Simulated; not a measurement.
# Sr2F4, r2SCAN: a self-consistent calculation at fixed positions

Program: an electronic-structure code (development build), plane waves with its own PAW datasets. The cell is strained, with displaced atoms. It was generated, and needn't be a real material. It carries a charge of -1 e.

## Input

Lengths are in Å, energies in eV and positions fractional. Keys for the starting density, mixing and convergence are left out.

```yaml
crystal:
  lattice:
    - [-2.918774, 5.646353, 2.864464]
    - [2.914795, -0.002998, 2.866482]
    - [2.931235, 2.839126, -0.019438]
  atoms:
    - { symbol: Sr, position: [0.987929, 0.977813, 0.035065] }
    - { symbol: Sr, position: [0.509043, 0.495789, 0.980834] }
    - { symbol: F, position: [0.119887, 0.369293, 0.267577] }
    - { symbol: F, position: [0.618511, 0.859468, 0.265408] }
    - { symbol: F, position: [0.376125, 0.121511, 0.747608] }
    - { symbol: F, position: [0.87125, 0.604143, 0.738433] }
kpoints:
  mp_grid: { grid: [3, 5, 5], shift: [0.5, 0.5, 0.5] }
magnetization:
  spin_polarized: false
scf:
  occupations: { method: fermi_dirac }
  lower_state_search: "off"
hamiltonian:
  pseudopotentials: { kind: paw }
  xc: r2scan
total_charge: -1
basis:
  ecutwfc: 500
```

## Result

- Free energy: -10351.7833 eV per cell, -1725.2972 eV per atom (its zero depends on the PAW datasets)
- Energy extrapolated to zero smearing: -10351.7243 eV per cell
- Valence electrons: 49
- k-points at the start of the run: 38
- Spin: not polarised

Electrons near each atom are the smooth valence density's integral over a sphere (radii in Å: Sr 1.40, F 0.96). The spheres may overlap, only waves up to 11 Å⁻¹ are summed, and the values aren't ionic charges.

| Atom | Electrons |
|---|---|
| Sr 1 | 8.17 |
| Sr 2 | 8.17 |
| F 3 | 6.77 |
| F 4 | 6.79 |
| F 5 | 6.77 |
| F 6 | 6.80 |

Long-wave Fourier components of the smooth valence density, as the integral over the cell of the density times exp(-iG·r), in electrons:

| h k l | d, Å | Re | Im |
|---|---|---|---|
| 1 0 0 | 6.629 | -0.20 | 1.24 |
| 0 1 1 | 3.507 | 1.14 | -1.47 |
| 0 1 0 | 3.468 | -0.74 | 0.28 |
| 1 0 1 | 3.443 | -0.48 | -1.49 |
| 0 0 1 | 3.342 | 8.55 | -0.47 |
| 1 -1 0 | 3.317 | 9.88 | -0.73 |
| 2 0 0 | 3.315 | 10.9 | 0.22 |
| 1 1 1 | 3.312 | 11.8 | 0.57 |
| 1 -1 -1 | 2.924 | -12.8 | 0.20 |
| 1 1 0 | 2.876 | -12.7 | -1.21 |
| 2 0 1 | 2.832 | -12.7 | -0.59 |
| 1 0 -1 | 2.671 | -0.24 | 1.75 |
| 2 -1 0 | 2.634 | -0.32 | 0.55 |
| 2 1 1 | 2.612 | 1.06 | 0.71 |

This state isn't known to be the ground state.
